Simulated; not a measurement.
# VCdCu, r2SCAN: a self-consistent calculation at fixed positions

Program: an electronic-structure code (development build), plane waves with its own PAW datasets. The cell is a known structure type with other elements put in, then strained and with its atoms displaced. It was generated, and needn't be a real material.

## Input

Lengths are in Å, energies in eV and positions fractional. Keys for the starting density, mixing and convergence are left out.

```yaml
crystal:
  lattice:
    - [0.043581, 2.751546, 2.705731]
    - [2.826041, -0.010299, 2.759611]
    - [2.848798, 2.828183, -0.033056]
  atoms:
    - { symbol: V, position: [0.02066, 0.984665, 0.991734] }
    - { symbol: Cd, position: [0.503487, 0.508934, 0.483327] }
    - { symbol: Cu, position: [0.236911, 0.23339, 0.285251] }
kpoints:
  mp_grid: { grid: [6, 6, 6], shift: [0.0, 0.0, 0.0] }
magnetization:
  spin_polarized: false
scf:
  occupations: { method: tetrahedron }
  lower_state_search: "off"
hamiltonian:
  pseudopotentials: { kind: paw }
  xc: r2scan
basis:
  ecutwfc: 500
```

## Result

- Free energy: -17814.0589 eV per cell, -5938.0196 eV per atom (its zero depends on the PAW datasets)
- Valence electrons: 52
- k-points at the start of the run: 112
- Spin: not polarised

Electrons near each atom are the smooth valence density's integral over a sphere (radii in Å: V 1.40, Cd 1.40, Cu 1.40). The spheres may overlap, only waves up to 11 Å⁻¹ are summed, and the values aren't ionic charges.

| Atom | Electrons |
|---|---|
| V 1 | 12.26 |
| Cd 2 | 19.37 |
| Cu 3 | 19.46 |

Long-wave Fourier components of the smooth valence density, as its integral over the cell times exp(-iG·r), in electrons:

| h k l | d, Å | Re | Im |
|---|---|---|---|
| 0 0 1 | 3.268 | -8.69 | -15.8 |
| 0 1 0 | 3.234 | -3.84 | -13.3 |
| 1 1 1 | 3.216 | -4.84 | 14.8 |
| 1 0 0 | 3.150 | -4.15 | -15.6 |
| 0 1 1 | 2.815 | 6.61 | 3.45 |
| 1 0 1 | 2.793 | 6.61 | 2.41 |
| 1 1 0 | 2.748 | 6.58 | -3.83 |
| 1 1 2 | 2.007 | 25.8 | -1.26 |
| 0 1 -1 | 1.991 | 25.3 | 2.39 |
| 1 2 1 | 1.974 | 25.7 | 1.15 |
| 1 -1 0 | 1.960 | 25.5 | -1.20 |
| 1 0 -1 | 1.959 | 24.9 | 1.18 |
| 2 1 1 | 1.929 | 25.2 | -0.05 |
| 1 0 2 | 1.708 | 0.90 | 7.64 |

This state isn't known to be the ground state.
